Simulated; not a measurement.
# SiCs2F6, r2SCAN: a self-consistent calculation at fixed positions

Program: an electronic-structure code (development build), plane waves with its own PAW datasets. The cell is strained, with displaced atoms. It was generated, and needn't be a real material.

## Input

Lengths are in Å, energies in eV and positions fractional. Keys for the starting density, mixing and convergence are left out.

```yaml
crystal:
  lattice:
    - [-0.045364, 4.514856, 4.45756]
    - [4.56498, -0.042692, 4.454888]
    - [4.57724, 4.524444, -0.054952]
  atoms:
    - { symbol: Si, position: [0.012979, 0.973713, 0.015997] }
    - { symbol: Cs, position: [0.212005, 0.244776, 0.281425] }
    - { symbol: Cs, position: [0.743642, 0.782389, 0.750014] }
    - { symbol: F, position: [0.757536, 0.212581, 0.197109] }
    - { symbol: F, position: [0.254407, 0.76682, 0.202594] }
    - { symbol: F, position: [0.209932, 0.788008, 0.779103] }
    - { symbol: F, position: [0.768937, 0.228027, 0.822021] }
    - { symbol: F, position: [0.177904, 0.220973, 0.80044] }
    - { symbol: F, position: [0.815079, 0.803351, 0.188048] }
kpoints:
  mp_grid: { grid: [4, 4, 4], shift: [0.0, 0.0, 0.0] }
magnetization:
  spin_polarized: false
scf:
  occupations: { method: fermi_dirac }
  lower_state_search: "off"
hamiltonian:
  pseudopotentials: { kind: paw }
  xc: r2scan
basis:
  ecutwfc: 500
```

## Result

- Free energy: -16879.6636 eV per cell, -1875.5182 eV per atom (its zero depends on the PAW datasets)
- Energy extrapolated to zero smearing: -16879.6636 eV per cell
- Valence electrons: 64
- k-points at the start of the run: 36
- Spin: not polarised

Electrons near each atom are the smooth valence density's integral over a sphere (radii in Å: Si 1.40, Cs 1.40, F 0.96). The spheres may overlap, only waves up to 11 Å⁻¹ are summed, and the values aren't ionic charges.

| Atom | Electrons |
|---|---|
| Si 1 | 4.69 |
| Cs 2 | 6.68 |
| Cs 3 | 6.69 |
| F 4 | 6.70 |
| F 5 | 6.68 |
| F 6 | 6.69 |
| F 7 | 6.70 |
| F 8 | 6.71 |
| F 9 | 6.80 |

Long-wave Fourier components of the smooth valence density, as the integral over the cell of the density times exp(-iG·r), in electrons:

| h k l | d, Å | Re | Im |
|---|---|---|---|
| 0 0 1 | 5.271 | 13.7 | 0.06 |
| 1 0 0 | 5.255 | 11.3 | 0.34 |
| 0 1 0 | 5.252 | 11.6 | -0.18 |
| 1 1 1 | 5.186 | 13.3 | 0.21 |
| 0 1 1 | 4.593 | 5.09 | -0.03 |
| 1 0 1 | 4.541 | 4.77 | 4.00 |
| 1 1 0 | 4.483 | 7.14 | 0.68 |
| 1 -1 0 | 3.241 | -2.99 | 2.36 |
| 1 0 -1 | 3.229 | -0.25 | 1.50 |
| 1 1 2 | 3.217 | 1.21 | -1.30 |
| 0 1 -1 | 3.209 | -0.34 | -0.46 |
| 1 2 1 | 3.188 | -0.20 | -2.79 |
| 2 1 1 | 3.172 | -0.52 | 5.79 |
| 1 -1 -1 | 2.773 | -3.07 | -0.04 |

This state isn't known to be the ground state.
